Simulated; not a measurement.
# ScF3, r2SCAN: a self-consistent calculation at fixed positions

Program: an electronic-structure code (development build), plane waves with its own PAW datasets. The system is an isolated atom, molecule or cluster in a periodic box.

## Input

Lengths are in Å, energies in eV and positions fractional. Keys for the starting density, mixing and convergence are left out.

```yaml
crystal:
  lattice:
    - [7.929668, 0.0, 0.0]
    - [0.0, 10.617649, 0.0]
    - [0.0, 0.0, 11.02473]
  atoms:
    - { symbol: Sc, position: [0.508499536, 0.456504359, 0.492464474] }
    - { symbol: F, position: [0.50316405, 0.650430924, 0.481255048] }
    - { symbol: F, position: [0.531934806, 0.349569076, 0.33666147] }
    - { symbol: F, position: [0.468065194, 0.364693407, 0.66333853] }
kpoints:
  mp_grid: { grid: [1, 1, 1], shift: [0.0, 0.0, 0.0] }
magnetization:
  spin_polarized: false
scf:
  occupations: { method: fermi_dirac }
  lower_state_search: "off"
hamiltonian:
  pseudopotentials: { kind: paw }
  xc: r2scan
basis:
  ecutwfc: 500
```

## Result

- Free energy: -4572.9220 eV per cell, -1143.2305 eV per atom (its zero depends on the PAW datasets)
- Energy extrapolated to zero smearing: -4572.9220 eV per cell
- Valence electrons: 32
- k-points at the start of the run: 1
- Spin: not polarised

Electrons near each atom are the smooth valence density's integral over a sphere (radii in Å: Sc 1.40, F 0.96). The spheres may overlap, only waves up to 11 Å⁻¹ are summed, and the values aren't ionic charges.

| Atom | Electrons |
|---|---|
| Sc 1 | 9.30 |
| F 2 | 6.65 |
| F 3 | 6.65 |
| F 4 | 6.64 |

Long-wave Fourier components of the smooth valence density, as its integral over the cell times exp(-iG·r), in electrons:

| h k l | d, Å | Re | Im |
|---|---|---|---|
| 0 0 1 | 11.025 | -24.0 | -1.27 |
| 0 1 0 | 10.618 | -22.2 | -7.95 |
| 1 0 0 | 7.930 | -30.1 | 0.61 |
| 0 1 1 | 7.648 | 17.4 | 2.86 |
| 0 1 -1 | 7.648 | 17.0 | 2.00 |
| 1 0 1 | 6.438 | 25.1 | 0.63 |
| 1 0 -1 | 6.438 | 20.2 | -1.80 |
| 1 1 0 | 6.353 | 21.0 | 6.94 |
| 1 -1 0 | 6.353 | 20.8 | -7.76 |
| 0 0 2 | 5.512 | 8.50 | 2.35 |
| 1 1 1 | 5.505 | -18.0 | -3.97 |
| 1 1 -1 | 5.505 | -14.6 | 0.48 |
| 1 -1 1 | 5.505 | -17.5 | 4.02 |
| 1 -1 -1 | 5.505 | -14.9 | 1.24 |

This state isn't known to be the ground state.
